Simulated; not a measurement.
# Ba2F2Zn2Sb2, PBEsol: a self-consistent calculation at fixed positions

Program: an electronic-structure code (development build), plane waves with its own PAW datasets. The cell is strained, with displaced atoms. It was generated, and needn't be a real material.

## Input

Lengths are in Å, energies in eV and positions fractional. Keys for the starting density, mixing and convergence are left out.

```yaml
crystal:
  lattice:
    - [4.489918, -0.088358, -0.034382]
    - [-0.088358, 4.413408, 0.057057]
    - [-0.075753, 0.125712, 9.751034]
  atoms:
    - { symbol: Ba, position: [0.789919, 0.765918, 0.368423] }
    - { symbol: Ba, position: [0.212875, 0.222187, 0.613566] }
    - { symbol: F, position: [0.170917, 0.664663, 0.497695] }
    - { symbol: F, position: [0.727978, 0.253385, 0.54228] }
    - { symbol: Zn, position: [0.228012, 0.677348, 0.988847] }
    - { symbol: Zn, position: [0.695286, 0.271533, 0.968199] }
    - { symbol: Sb, position: [0.317334, 0.360196, 0.162862] }
    - { symbol: Sb, position: [0.732816, 0.711852, 0.850214] }
kpoints:
  mp_grid: { grid: [4, 4, 2], shift: [0.5, 0.0, 0.0] }
magnetization:
  spin_polarized: false
scf:
  occupations: { method: fermi_dirac }
  lower_state_search: "off"
hamiltonian:
  pseudopotentials: { kind: paw }
  xc: pbesol
basis:
  ecutwfc: 420
```

## Result

- Free energy: -32709.1052 eV per cell, -4088.6381 eV per atom (its zero depends on the PAW datasets)
- Energy extrapolated to zero smearing: -32709.1040 eV per cell
- Valence electrons: 88
- k-points at the start of the run: 16
- Spin: not polarised

Electrons near each atom are the smooth valence density's integral over a sphere (radii in Å: Ba 1.40, F 0.96, Zn 1.40, Sb 1.40). The spheres may overlap, only waves up to 11 Å⁻¹ are summed, and the values aren't ionic charges.

| Atom | Electrons |
|---|---|
| Ba 1 | 7.46 |
| Ba 2 | 7.52 |
| F 3 | 6.79 |
| F 4 | 6.74 |
| Zn 5 | 11.55 |
| Zn 6 | 11.48 |
| Sb 7 | 13.37 |
| Sb 8 | 13.42 |

Long-wave Fourier components of the smooth valence density, as its integral over the cell times exp(-iG·r), in electrons:

| h k l | d, Å | Re | Im |
|---|---|---|---|
| 0 0 1 | 9.748 | 12.4 | 3.39 |
| 0 0 2 | 4.874 | 22.6 | 3.00 |
| 1 0 0 | 4.487 | -3.06 | 1.17 |
| 0 1 0 | 4.410 | -17.6 | 0.49 |
| 1 0 -1 | 4.099 | 4.29 | -1.44 |
| 0 1 1 | 4.057 | -14.2 | 5.83 |
| 1 0 1 | 4.053 | -22.1 | 2.46 |
| 0 1 -1 | 3.980 | -2.69 | -1.37 |
| 1 0 -2 | 3.325 | 26.6 | -3.05 |
| 0 1 2 | 3.312 | -28.7 | 1.29 |
| 1 0 2 | 3.277 | -20.8 | 1.11 |
| 0 0 3 | 3.249 | -7.08 | 13.8 |
| 0 1 -2 | 3.229 | 19.2 | -2.51 |
| 1 -1 0 | 3.209 | -1.15 | -1.08 |

This state isn't known to be the ground state.
